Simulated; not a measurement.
# Ag4Be8, a composed functional: a self-consistent calculation at fixed positions

Program: an electronic-structure code (development build), plane waves with its own PAW datasets. The cell is a slab in vacuum. It was generated, and needn't be a real material.

## Input

Lengths are in Å, energies in eV and positions fractional. Keys for the starting density, mixing and convergence are left out.

```yaml
crystal:
  lattice:
    - [4.438316, 0.0, 0.0]
    - [0.131224, 4.320193, 0.0]
    - [0.0, 0.0, 22.60792067]
  atoms:
    - { symbol: Ag, position: [0.318483, 0.704036, 0.4484701] }
    - { symbol: Ag, position: [0.817141, 0.251451, 0.59406056] }
    - { symbol: Ag, position: [0.281107, 0.153546, 0.37597443] }
    - { symbol: Ag, position: [0.781846, 0.711774, 0.52383368] }
    - { symbol: Be, position: [0.074532, 0.189945, 0.48022416] }
    - { symbol: Be, position: [0.563992, 0.743739, 0.62402557] }
    - { symbol: Be, position: [0.555489, 0.1771, 0.490246] }
    - { symbol: Be, position: [0.043737, 0.707398, 0.61520122] }
    - { symbol: Be, position: [0.822915, 0.432439, 0.4128584] }
    - { symbol: Be, position: [0.291613, 0.955906, 0.55644676] }
    - { symbol: Be, position: [0.77079, 0.985369, 0.41387003] }
    - { symbol: Be, position: [0.308767, 0.455751, 0.55317918] }
kpoints:
  mp_grid: { grid: [4, 4, 1], shift: [0.5, 0.0, 0.0] }
magnetization:
  spin_polarized: false
scf:
  occupations: { method: fermi_dirac }
  lower_state_search: "off"
hamiltonian:
  pseudopotentials: { kind: paw }
  xc: { exchange: { b88: 0.65, pbe: 0.35 }, correlation: pbe }
efield:
  axis: 3
  dipole_correction: true
  amplitude: 0.021
basis:
  ecutwfc: 420
```

## Result

- Free energy: -31148.2179 eV per cell, -2595.6848 eV per atom (its zero depends on the PAW datasets)
- Energy extrapolated to zero smearing: -31148.1543 eV per cell
- Valence electrons: 92
- k-points at the start of the run: 8
- Spin: not polarised

Electrons near each atom are the smooth valence density's integral over a sphere (radii in Å: Ag 1.40, Be 1.31). The spheres may overlap, only waves up to 11 Å⁻¹ are summed, and the values aren't ionic charges.

| Atom | Electrons |
|---|---|
| Ag 1 | 18.36 |
| Ag 2 | 18.32 |
| Ag 3 | 18.11 |
| Ag 4 | 18.48 |
| Be 5 | 2.21 |
| Be 6 | 1.84 |
| Be 7 | 2.31 |
| Be 8 | 2.14 |
| Be 9 | 1.93 |
| Be 10 | 2.31 |
| Be 11 | 2.10 |
| Be 12 | 2.26 |

Long-wave Fourier components of the smooth valence density, as its integral over the cell times exp(-iG·r), in electrons:

| h k l | d, Å | Re | Im |
|---|---|---|---|
| 0 0 1 | 22.608 | -79.3 | -4.32 |
| 0 0 2 | 11.304 | 47.8 | 5.00 |
| 0 0 3 | 7.536 | -12.7 | -1.17 |
| 0 0 4 | 5.652 | -11.5 | -4.48 |
| 0 0 5 | 4.522 | 18.5 | 7.70 |
| 1 0 0 | 4.436 | -0.05 | 0.09 |
| 1 0 1 | 4.353 | -23.4 | 5.20 |
| 1 0 -1 | 4.353 | 23.5 | -9.86 |
| 0 1 0 | 4.320 | 1.30 | 1.32 |
| 0 1 1 | 4.243 | 1.28 | -11.8 |
| 0 1 -1 | 4.243 | 0.45 | -0.44 |
| 1 0 2 | 4.130 | 37.1 | -5.00 |
| 1 0 -2 | 4.130 | -37.4 | 19.7 |
| 0 1 2 | 4.035 | -9.18 | 25.2 |

This state isn't known to be the ground state.
